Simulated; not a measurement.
# H2Hg2O8, r2SCAN: a self-consistent calculation at fixed positions

Program: an electronic-structure code (development build), plane waves with its own PAW datasets. The cell is a known structure type with other elements put in, at an estimated volume. It was generated, and needn't be a real material.

## Input

Lengths are in Å, energies in eV and positions fractional. Keys for the starting density, mixing and convergence are left out.

```yaml
crystal:
  lattice:
    - [0.0, 5.798044, 0.0]
    - [5.490778, -2.899022, 0.0]
    - [1.956406, 0.0, -4.564201]
  atoms:
    - { symbol: H, position: [0.1868, 0.0, 0.75] }
    - { symbol: H, position: [0.8132, 0.0, 0.25] }
    - { symbol: Hg, position: [0.5, 0.5, 0.0] }
    - { symbol: Hg, position: [0.0, 0.5, 0.5] }
    - { symbol: O, position: [0.1884, 0.1932, 0.9709] }
    - { symbol: O, position: [0.9952, 0.8068, 0.5291] }
    - { symbol: O, position: [0.8116, 0.8068, 0.0291] }
    - { symbol: O, position: [0.0048, 0.1932, 0.4709] }
    - { symbol: O, position: [0.4811, 0.2302, 0.5277] }
    - { symbol: O, position: [0.2509, 0.7698, 0.9723] }
    - { symbol: O, position: [0.5189, 0.7698, 0.4723] }
    - { symbol: O, position: [0.7491, 0.2302, 0.0277] }
kpoints:
  mp_grid: { grid: [4, 4, 4], shift: [0.0, 0.0, 0.0] }
magnetization:
  spin_polarized: false
scf:
  occupations: { method: fermi_dirac, width: 0.1046 }
  lower_state_search: "off"
hamiltonian:
  pseudopotentials: { kind: paw }
  xc: r2scan
basis:
  ecutwfc: 500
```

## Result

- Free energy: -32199.0688 eV per cell, -2683.2557 eV per atom (its zero depends on the PAW datasets)
- Energy extrapolated to zero smearing: -32198.7532 eV per cell
- Valence electrons: 90
- k-points at the start of the run: 24
- Spin: not polarised

Electrons near each atom are the smooth valence density's integral over a sphere (radii in Å: H 0.66, Hg 1.40, O 0.95). The spheres may overlap, only waves up to 11 Å⁻¹ are summed, and the values aren't ionic charges.

| Atom | Electrons |
|---|---|
| H 1 | 0.35 |
| H 2 | 0.35 |
| Hg 3 | 18.61 |
| Hg 4 | 18.61 |
| O 5 | 5.37 |
| O 6 | 5.37 |
| O 7 | 5.37 |
| O 8 | 5.37 |
| O 9 | 5.22 |
| O 10 | 5.22 |
| O 11 | 5.22 |
| O 12 | 5.22 |

Long-wave Fourier components of the smooth valence density, as its integral over the cell times exp(-iG·r), in electrons:

| h k l | d, Å | Re | Im |
|---|---|---|---|
| 0 1 0 | 5.047 | -21.2 | 0.00 |
| 1 0 0 | 5.028 | 4.55 | 0.00 |
| 1 -1 0 | 5.028 | 4.55 | 0.00 |
| 1 0 1 | 3.767 | -20.8 | 0.00 |
| 1 -1 -1 | 3.767 | 20.8 | 0.00 |
| 1 0 -1 | 3.091 | -26.0 | 0.00 |
| 1 -1 1 | 3.091 | 26.0 | 0.00 |
| 1 1 1 | 2.952 | 24.9 | 0.00 |
| 1 -2 -1 | 2.952 | -24.9 | 0.00 |
| 1 1 0 | 2.910 | 3.06 | 0.00 |
| 1 -2 0 | 2.910 | 3.06 | 0.00 |
| 2 -1 0 | 2.899 | -19.7 | 0.00 |
| 0 2 0 | 2.523 | -4.12 | 0.00 |
| 2 0 0 | 2.514 | 22.4 | 0.00 |

This state isn't known to be the ground state.
